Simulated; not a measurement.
# MnInNi, r2SCAN: a self-consistent calculation at fixed positions

Program: an electronic-structure code (development build), plane waves with its own PAW datasets. The cell is a known structure type with other elements put in, then strained and with its atoms displaced. It was generated, and needn't be a real material.

## Input

Lengths are in Å, energies in eV and positions fractional. Keys for the starting density, mixing and convergence are left out.

```yaml
crystal:
  lattice:
    - [0.053481, 2.992308, 3.011136]
    - [3.074996, -0.00852, 3.073137]
    - [3.03519, 3.014503, 0.031286]
  atoms:
    - { symbol: Mn, position: [0.039931, 0.927907, 0.005343] }
    - { symbol: In, position: [0.283755, 0.124732, 0.336043] }
    - { symbol: Ni, position: [0.468391, 0.524592, 0.549919] }
kpoints:
  mp_grid: { grid: [5, 5, 5], shift: [0.0, 0.5, 0.0] }
magnetization:
  spin_polarized: false
scf:
  occupations: { method: fermi_dirac, width: 0.0359 }
  lower_state_search: "off"
hamiltonian:
  pseudopotentials: { kind: paw }
  xc: r2scan
basis:
  ecutwfc: 500
```

## Result

- Free energy: -15355.9952 eV per cell, -5118.6651 eV per atom (its zero depends on the PAW datasets)
- Energy extrapolated to zero smearing: -15355.9802 eV per cell
- Valence electrons: 46
- k-points at the start of the run: 63
- Spin: not polarised

Electrons near each atom are the smooth valence density's integral over a sphere (radii in Å: Mn 1.40, In 1.40, Ni 1.38). The spheres may overlap, only waves up to 11 Å⁻¹ are summed, and the values aren't ionic charges.

| Atom | Electrons |
|---|---|
| Mn 1 | 14.36 |
| In 2 | 12.03 |
| Ni 3 | 17.70 |

Long-wave Fourier components of the smooth valence density, as its integral over the cell times exp(-iG·r), in electrons:

| h k l | d, Å | Re | Im |
|---|---|---|---|
| 0 1 0 | 3.530 | 1.86 | 1.25 |
| 1 1 1 | 3.517 | -3.18 | 14.4 |
| 0 0 1 | 3.469 | -6.95 | -3.11 |
| 1 0 0 | 3.435 | -5.11 | -13.9 |
| 0 1 1 | 3.027 | 14.3 | -3.81 |
| 1 1 0 | 3.025 | 17.5 | -1.51 |
| 1 0 1 | 3.007 | 18.0 | 0.78 |
| 1 2 1 | 2.174 | 20.4 | 4.01 |
| 0 1 -1 | 2.144 | 19.3 | 10.5 |
| 1 1 2 | 2.139 | 21.7 | -7.54 |
| 1 -1 0 | 2.128 | 19.2 | -5.68 |
| 2 1 1 | 2.122 | 24.1 | -2.35 |
| 1 0 -1 | 2.108 | 22.0 | 5.31 |
| 1 2 0 | 1.843 | -8.28 | 6.15 |

This state isn't known to be the ground state.
